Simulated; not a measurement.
# KRh2P2, PBE +U: a self-consistent calculation at fixed positions

Program: an electronic-structure code (development build), plane waves with its own PAW datasets. The cell is strained, with displaced atoms. It was generated, and needn't be a real material.

## Input

Lengths are in Å, energies in eV and positions fractional. Keys for the starting density, mixing and convergence are left out.

```yaml
crystal:
  lattice:
    - [-0.032056, 3.879395, 0.001296]
    - [3.924703, -0.032056, -0.00504]
    - [1.95475, 1.921503, -6.571396]
  atoms:
    - { symbol: K, position: [0.974416, 0.977181, 0.999721] }
    - { symbol: Rh, position: [0.834911, 0.26038, 0.484071], spin: 1, spin_axis: [-0.6759, 0.3177, 0.665] }
    - { symbol: Rh, position: [0.317481, 0.763636, 0.455622], spin: 1, spin_axis: [-0.81118, -0.48608, -0.32514] }
    - { symbol: P, position: [0.317123, 0.417848, 0.30657] }
    - { symbol: P, position: [0.730392, 0.650863, 0.717741] }
kpoints:
  mp_grid: { grid: [5, 5, 3], shift: [0.0, 0.0, 0.5] }
magnetization:
  noncollinear: true
  spin_orbit: false
scf:
  occupations: { method: fermi_dirac, width: 0.1215 }
hamiltonian:
  pseudopotentials: { kind: paw }
  xc: pbe
  hubbard:
    projectors: all-electron-ortho-atomic
    sites: [{ species: Rh, l: d, u_eff: 2.02 }]
basis:
  ecutwfc: 420
```

## Result

- Free energy: -15853.2602 eV per cell, -3170.6520 eV per atom (its zero depends on the PAW datasets)
- Energy extrapolated to zero smearing: -15853.2108 eV per cell
- Valence electrons: 53
- k-points at the start of the run: 75
- Spin: spinor wavefunctions, with every site's spin moment under 0.01 μB

Electrons near each atom are the smooth valence density's integral over a sphere (radii in Å: K 1.40, Rh 1.40, P 1.39). The spheres may overlap, only waves up to 11 Å⁻¹ are summed, and the values aren't ionic charges.

| Atom | Electrons |
|---|---|
| K 1 | 7.88 |
| Rh 2 | 16.81 |
| Rh 3 | 16.81 |
| P 4 | 6.36 |
| P 5 | 4.45 |

Eigenvalues of the Hubbard occupation matrices (spin and orbital together):

- Rh 2 4d: 0.79 0.79 0.82 0.82 0.83 0.83 0.84 0.84 0.92 0.92
- Rh 3 4d: 0.79 0.79 0.83 0.83 0.83 0.83 0.87 0.87 0.92 0.92

Long-wave Fourier components of the smooth valence density, as its integral over the cell times exp(-iG·r), in electrons:

| h k l | d, Å | Re | Im |
|---|---|---|---|
| 0 0 1 | 6.569 | -24.5 | -5.55 |
| 0 1 1 | 3.763 | 5.79 | 1.74 |
| 0 1 0 | 3.757 | 2.37 | 1.69 |
| 1 0 0 | 3.721 | 5.79 | 0.52 |
| 1 0 1 | 3.720 | -1.87 | 3.01 |
| 0 0 2 | 3.285 | 22.8 | 9.02 |
| 0 1 2 | 2.926 | 4.41 | -1.56 |
| 0 1 -1 | 2.919 | 5.59 | 0.86 |
| 1 0 -1 | 2.905 | 8.52 | 0.18 |
| 1 0 2 | 2.903 | 11.9 | -0.37 |
| 1 -1 0 | 2.782 | -11.2 | 8.24 |
| 1 1 1 | 2.736 | -11.4 | 7.17 |
| 1 -1 -1 | 2.564 | 17.9 | -10.7 |
| 1 -1 1 | 2.559 | 22.8 | -3.90 |

This state isn't known to be the ground state.
